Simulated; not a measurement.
# Ta2O5, r2SCAN: a self-consistent calculation at fixed positions

Program: an electronic-structure code (development build), plane waves with its own PAW datasets. The cell is strained, with displaced atoms. It was generated, and needn't be a real material.

## Input

Lengths are in Å, energies in eV and positions fractional. Keys for the starting density, mixing and convergence are left out.

```yaml
crystal:
  lattice:
    - [2.57339137, 2.27439617, -0.00612542]
    - [2.67505774, -2.38744487, 0.0062375]
    - [1.83623525, -0.02492469, -5.64626423]
  atoms:
    - { symbol: Ta, position: [0.20492645, 0.22478023, 0.73331941] }
    - { symbol: Ta, position: [0.78411425, 0.78707288, 0.26690587] }
    - { symbol: O, position: [0.35212925, 0.01906418, 0.06779475] }
    - { symbol: O, position: [0.97282593, 0.64410436, 0.93538035] }
    - { symbol: O, position: [0.76294986, 0.40819553, 0.67750922] }
    - { symbol: O, position: [0.58900266, 0.22952677, 0.32551364] }
    - { symbol: O, position: [0.2100402, 0.78950686, 0.50376771] }
kpoints:
  mp_grid: { grid: [5, 5, 3], shift: [0.0, 0.0, 0.0] }
magnetization:
  spin_polarized: false
scf:
  occupations: { method: cold, width: 0.0992 }
  lower_state_search: "off"
hamiltonian:
  pseudopotentials: { kind: paw }
  xc: r2scan
basis:
  ecutwfc: 500
```

## Result

- Free energy: -22733.6166 eV per cell, -3247.6595 eV per atom (its zero depends on the PAW datasets)
- Energy extrapolated to zero smearing: -22733.6166 eV per cell
- Valence electrons: 56
- k-points at the start of the run: 38
- Spin: not polarised

Electrons near each atom are the smooth valence density's integral over a sphere (radii in Å: Ta 1.40, O 0.95). The spheres may overlap, only waves up to 11 Å⁻¹ are summed, and the values aren't ionic charges.

| Atom | Electrons |
|---|---|
| Ta 1 | 12.14 |
| Ta 2 | 11.89 |
| O 3 | 5.80 |
| O 4 | 5.78 |
| O 5 | 6.11 |
| O 6 | 5.99 |
| O 7 | 5.84 |

Long-wave Fourier components of the smooth valence density, as its integral over the cell times exp(-iG·r), in electrons:

| h k l | d, Å | Re | Im |
|---|---|---|---|
| 0 0 1 | 5.646 | -2.39 | 0.07 |
| 0 1 0 | 3.480 | 2.44 | 0.40 |
| 1 0 0 | 3.334 | 2.87 | -0.27 |
| 0 1 1 | 3.290 | 11.6 | -6.12 |
| 1 0 1 | 3.179 | 11.1 | 5.98 |
| 0 0 2 | 2.823 | -6.63 | -0.21 |
| 0 1 -1 | 2.716 | -6.46 | 8.38 |
| 1 0 -1 | 2.638 | -5.72 | -7.76 |
| 1 1 1 | 2.597 | -1.32 | -0.05 |
| 1 1 0 | 2.494 | -7.25 | -0.07 |
| 0 1 2 | 2.462 | -1.46 | 7.82 |
| 1 0 2 | 2.420 | -2.31 | -7.65 |
| 1 -1 0 | 2.329 | -2.31 | -13.3 |
| 1 1 2 | 2.245 | -3.68 | -0.39 |

This state isn't known to be the ground state.
